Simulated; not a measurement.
# B2Pr, r2SCAN: a self-consistent calculation at fixed positions

Program: an electronic-structure code (development build), plane waves with its own PAW datasets. The cell is a known structure type with other elements put in, then strained and with its atoms displaced. It was generated, and needn't be a real material.

## Input

Lengths are in Å, energies in eV and positions fractional. Keys for the starting density, mixing and convergence are left out.

```yaml
crystal:
  lattice:
    - [3.543149, 0.070681, 0.013547]
    - [-1.710363, 3.12353, 0.011912]
    - [0.014244, 0.022686, 3.687117]
  atoms:
    - { symbol: B, position: [0.242997, 0.722479, 0.560323] }
    - { symbol: B, position: [0.64768, 0.309321, 0.5133] }
    - { symbol: Pr, position: [0.953725, 0.960548, 0.065194] }
kpoints:
  mp_grid: { grid: [6, 6, 5], shift: [0.5, 0.0, 0.0] }
magnetization:
  spin_polarized: false
scf:
  occupations: { method: fermi_dirac }
  lower_state_search: "off"
hamiltonian:
  pseudopotentials: { kind: paw }
  xc: r2scan
basis:
  ecutwfc: 500
```

## Result

- Free energy: -7260.7457 eV per cell, -2420.2486 eV per atom (its zero depends on the PAW datasets)
- Energy extrapolated to zero smearing: -7260.6471 eV per cell
- Valence electrons: 19
- k-points at the start of the run: 90
- Spin: not polarised

Electrons near each atom are the smooth valence density's integral over a sphere (radii in Å: B 1.15, Pr 1.40). The spheres may overlap, only waves up to 11 Å⁻¹ are summed, and the values aren't ionic charges.

| Atom | Electrons |
|---|---|
| B 1 | 2.81 |
| B 2 | 2.74 |
| Pr 3 | 10.61 |

Long-wave Fourier components of the smooth valence density, as its integral over the cell times exp(-iG·r), in electrons:

| h k l | d, Å | Re | Im |
|---|---|---|---|
| 0 0 1 | 3.687 | 3.15 | -2.10 |
| 0 1 0 | 3.157 | 4.96 | 1.59 |
| 1 0 0 | 3.142 | 4.84 | 1.38 |
| 1 -1 0 | 3.038 | 3.45 | -0.85 |
| 0 1 1 | 2.412 | 3.83 | -0.68 |
| 1 0 1 | 2.406 | 4.45 | -0.31 |
| 0 1 -1 | 2.384 | 3.60 | 2.26 |
| 1 0 -1 | 2.377 | 2.91 | 2.45 |
| 1 -1 1 | 2.345 | 4.44 | -0.96 |
| 1 -1 -1 | 2.344 | 4.33 | 2.48 |
| 0 0 2 | 1.843 | 1.55 | -1.42 |
| 1 1 0 | 1.841 | 2.00 | 1.01 |
| 1 -2 0 | 1.779 | 1.67 | -0.13 |
| 2 -1 0 | 1.770 | 1.57 | 0.68 |

This state isn't known to be the ground state.
